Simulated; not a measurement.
# Sm4Be4P4, a composed functional: a self-consistent calculation at fixed positions

Program: an electronic-structure code (development build), plane waves with its own PAW datasets. The cell is disordered. It was generated, and needn't be a real material.

## Input

Lengths are in Å, energies in eV and positions fractional. Keys for the starting density, mixing and convergence are left out.

```yaml
crystal:
  lattice:
    - [6.476551, -1.200541, -0.58451]
    - [-1.006618, 5.747465, 0.557295]
    - [-0.032247, -0.731248, 7.100955]
  atoms:
    - { symbol: Sm, position: [0.191882, 0.766252, 0.330363] }
    - { symbol: Sm, position: [0.208236, 0.015018, 0.820439] }
    - { symbol: Sm, position: [0.655272, 0.799522, 0.89457] }
    - { symbol: Sm, position: [0.766385, 0.330061, 0.63937] }
    - { symbol: Be, position: [0.94118, 0.031278, 0.446923] }
    - { symbol: Be, position: [0.241898, 0.567337, 0.688451] }
    - { symbol: Be, position: [0.638654, 0.97767, 0.267182] }
    - { symbol: Be, position: [0.007397, 0.538267, 0.978751] }
    - { symbol: P, position: [0.304689, 0.44187, 0.075798] }
    - { symbol: P, position: [0.55794, 0.327978, 0.263973] }
    - { symbol: P, position: [0.957532, 0.189589, 0.145154] }
    - { symbol: P, position: [0.563852, 0.660931, 0.48892] }
kpoints:
  mp_grid: { grid: [3, 4, 3], shift: [0.5, 0.5, 0.0] }
magnetization:
  spin_polarized: false
scf:
  occupations: { method: fermi_dirac }
  lower_state_search: "off"
hamiltonian:
  pseudopotentials: { kind: paw }
  xc: { exchange: { rpw86: 0.35, rpbe: 0.65 }, correlation: lyp }
basis:
  ecutwfc: 420
```

## Result

- Free energy: -36473.0883 eV per cell, -3039.4240 eV per atom (its zero depends on the PAW datasets)
- Energy extrapolated to zero smearing: -36472.2466 eV per cell
- Valence electrons: 92
- k-points at the start of the run: 18
- Spin: not polarised

Electrons near each atom are the smooth valence density's integral over a sphere (radii in Å: Sm 1.40, Be 1.31, P 1.39). The spheres may overlap, only waves up to 11 Å⁻¹ are summed, and the values aren't ionic charges.

| Atom | Electrons |
|---|---|
| Sm 1 | 13.75 |
| Sm 2 | 13.71 |
| Sm 3 | 13.78 |
| Sm 4 | 13.76 |
| Be 5 | 1.73 |
| Be 6 | 1.63 |
| Be 7 | 1.96 |
| Be 8 | 1.85 |
| P 9 | 4.68 |
| P 10 | 4.47 |
| P 11 | 4.62 |
| P 12 | 4.49 |

Long-wave Fourier components of the smooth valence density, as its integral over the cell times exp(-iG·r), in electrons:

| h k l | d, Å | Re | Im |
|---|---|---|---|
| 0 0 1 | 7.115 | 2.30 | 9.61 |
| 1 0 0 | 6.163 | -0.62 | -0.67 |
| 0 1 0 | 5.478 | 6.11 | 8.58 |
| 1 -1 0 | 5.092 | -6.03 | -4.75 |
| 1 0 -1 | 4.857 | 9.64 | -1.11 |
| 1 0 1 | 4.482 | -13.9 | -4.96 |
| 0 1 -1 | 4.412 | 2.59 | -2.31 |
| 0 1 1 | 4.272 | 14.6 | 10.8 |
| 1 -1 -1 | 4.212 | 12.6 | 2.19 |
| 1 -1 1 | 4.073 | 19.9 | 15.2 |
| 0 0 2 | 3.558 | -10.0 | 12.7 |
| 1 1 0 | 3.519 | 13.4 | -14.3 |
| 1 1 -1 | 3.243 | -33.6 | 7.28 |
| 2 -1 0 | 3.220 | -21.5 | -5.52 |

A later search on this cell and these settings reached a state 2.5 meV per atom lower, so the state above isn't the ground state.
